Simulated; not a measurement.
# Ni4SnAs2, LDA: a self-consistent calculation at fixed positions

Program: an electronic-structure code (development build), plane waves with its own PAW datasets. The cell is a known structure type with other elements put in, then strained and with its atoms displaced. It was generated, and needn't be a real material.

## Input

Lengths are in Å, energies in eV and positions fractional. Keys for the starting density, mixing and convergence are left out.

```yaml
crystal:
  lattice:
    - [4.019271, 0.000551, 0.010737]
    - [-2.009158, 3.478937, -0.021384]
    - [-1.989667, 1.12534, 7.503719]
  atoms:
    - { symbol: Ni, position: [0.448635, 0.574699, 0.300628] }
    - { symbol: Ni, position: [0.55508, 0.389388, 0.680648] }
    - { symbol: Ni, position: [0.107845, 0.851895, 0.427729] }
    - { symbol: Ni, position: [0.82398, 0.11141, 0.56616] }
    - { symbol: Sn, position: [0.992482, 0.002022, 0.998947] }
    - { symbol: As, position: [0.286635, 0.773919, 0.773237] }
    - { symbol: As, position: [0.723173, 0.234952, 0.244774] }
kpoints:
  mp_grid: { grid: [5, 5, 3], shift: [0.5, 0.5, 0.5] }
magnetization:
  spin_polarized: false
scf:
  occupations: { method: cold, width: 0.0269 }
  lower_state_search: "off"
hamiltonian:
  pseudopotentials: { kind: paw }
  xc: lda
basis:
  ecutwfc: 420
```

## Result

- Free energy: -38519.9935 eV per cell, -5502.8562 eV per atom (its zero depends on the PAW datasets)
- Energy extrapolated to zero smearing: -38519.9937 eV per cell
- Valence electrons: 116
- k-points at the start of the run: 38
- Spin: not polarised

Electrons near each atom are the smooth valence density's integral over a sphere (radii in Å: Ni 1.38, Sn 1.40, As 1.40). The spheres may overlap, only waves up to 11 Å⁻¹ are summed, and the values aren't ionic charges.

| Atom | Electrons |
|---|---|
| Ni 1 | 17.91 |
| Ni 2 | 17.88 |
| Ni 3 | 17.71 |
| Ni 4 | 17.77 |
| Sn 5 | 12.15 |
| As 6 | 14.34 |
| As 7 | 14.36 |

Long-wave Fourier components of the smooth valence density, as its integral over the cell times exp(-iG·r), in electrons:

| h k l | d, Å | Re | Im |
|---|---|---|---|
| 0 0 1 | 7.514 | -28.6 | -1.39 |
| 0 0 2 | 3.757 | -15.0 | 0.85 |
| 0 1 0 | 3.443 | 7.36 | -0.64 |
| 1 0 0 | 3.440 | -4.93 | 4.75 |
| 1 -1 -1 | 3.434 | -3.08 | 6.81 |
| 1 -1 0 | 3.334 | 0.85 | -1.96 |
| 1 0 -1 | 3.326 | -0.64 | -2.85 |
| 0 1 1 | 3.316 | 2.12 | 4.52 |
| 0 1 -1 | 2.973 | -2.68 | -2.29 |
| 1 0 1 | 2.962 | 4.55 | -6.82 |
| 1 -1 -2 | 2.949 | 7.45 | 0.52 |
| 1 -1 1 | 2.767 | 10.1 | -1.14 |
| 1 0 -2 | 2.755 | 15.1 | -2.15 |
| 0 1 2 | 2.742 | 4.84 | 1.73 |

This state isn't known to be the ground state.
